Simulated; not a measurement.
# O2Na2H2, a composed functional: a self-consistent calculation at fixed positions

Program: an electronic-structure code (development build), plane waves with its own PAW datasets. The cell is strained, with displaced atoms. It was generated, and needn't be a real material.

## Input

Lengths are in Å, energies in eV and positions fractional. Keys for the starting density, mixing and convergence are left out.

```yaml
crystal:
  lattice:
    - [3.33987, -0.023759, 0.058355]
    - [-0.023717, 3.208314, 0.074537]
    - [1.434845, 0.1146, 5.794108]
  atoms:
    - { symbol: O, position: [0.949374, 0.248944, 0.227965] }
    - { symbol: O, position: [0.028994, 0.750479, 0.770451] }
    - { symbol: Na, position: [0.528857, 0.252937, 0.832347] }
    - { symbol: Na, position: [0.539496, 0.75039, 0.14832] }
    - { symbol: H, position: [0.684274, 0.277903, 0.383439] }
    - { symbol: H, position: [0.343436, 0.75853, 0.60085] }
kpoints:
  mp_grid: { grid: [4, 4, 2], shift: [0, 0, 0] }
magnetization:
  spin_polarized: false
scf:
  occupations: { method: gaussian, width: 0.0839 }
hamiltonian:
  pseudopotentials: { kind: paw }
  xc:
    exchange: hjs_pbesol
    correlation: pbesol
    exx: { coeff: 0.279, omega: 0.231 }
basis:
  ecutwfc: 420
```

## Result

The hybrid ran on the mesh above. Its free energy and density were then corrected to a 6×6×3 mesh, by adding the change that a PBEsol run showed between the two meshes.

- Free energy: -4116.5026 eV per cell, -686.0838 eV per atom (its zero depends on the PAW datasets)
- Valence electrons: 32
- k-points at the start of the run: 20
- Spin: not polarised

Electrons near each atom are the smooth valence density's integral over a sphere (radii in Å: O 0.95, Na 1.40, H 0.66). The spheres may overlap, only waves up to 11 Å⁻¹ are summed, and the values aren't ionic charges.

| Atom | Electrons |
|---|---|
| O 1 | 5.70 |
| O 2 | 5.61 |
| Na 3 | 8.47 |
| Na 4 | 8.50 |
| H 5 | 0.78 |
| H 6 | 0.60 |

Long-wave Fourier components of the smooth valence density, as its integral over the cell times exp(-iG·r), in electrons:

| h k l | d, Å | Re | Im |
|---|---|---|---|
| 0 0 1 | 5.764 | 9.06 | 0.46 |
| 1 0 0 | 3.227 | -4.43 | 3.61 |
| 0 1 0 | 3.206 | -0.13 | -0.02 |
| 1 0 1 | 3.188 | -2.45 | 1.30 |
| 0 0 2 | 2.882 | -13.8 | -0.71 |
| 0 1 1 | 2.857 | 1.61 | 0.53 |
| 0 1 -1 | 2.749 | -1.76 | 0.64 |
| 1 0 -1 | 2.549 | -8.05 | 1.92 |
| 1 0 2 | 2.493 | -2.10 | -1.04 |
| 1 -1 0 | 2.304 | -1.94 | -0.21 |
| 1 1 1 | 2.260 | -16.4 | 1.16 |
| 1 -1 1 | 2.260 | 16.5 | -0.91 |
| 1 1 0 | 2.246 | 2.13 | 0.06 |
| 0 1 2 | 2.193 | 9.32 | 1.17 |

This state isn't known to be the ground state.
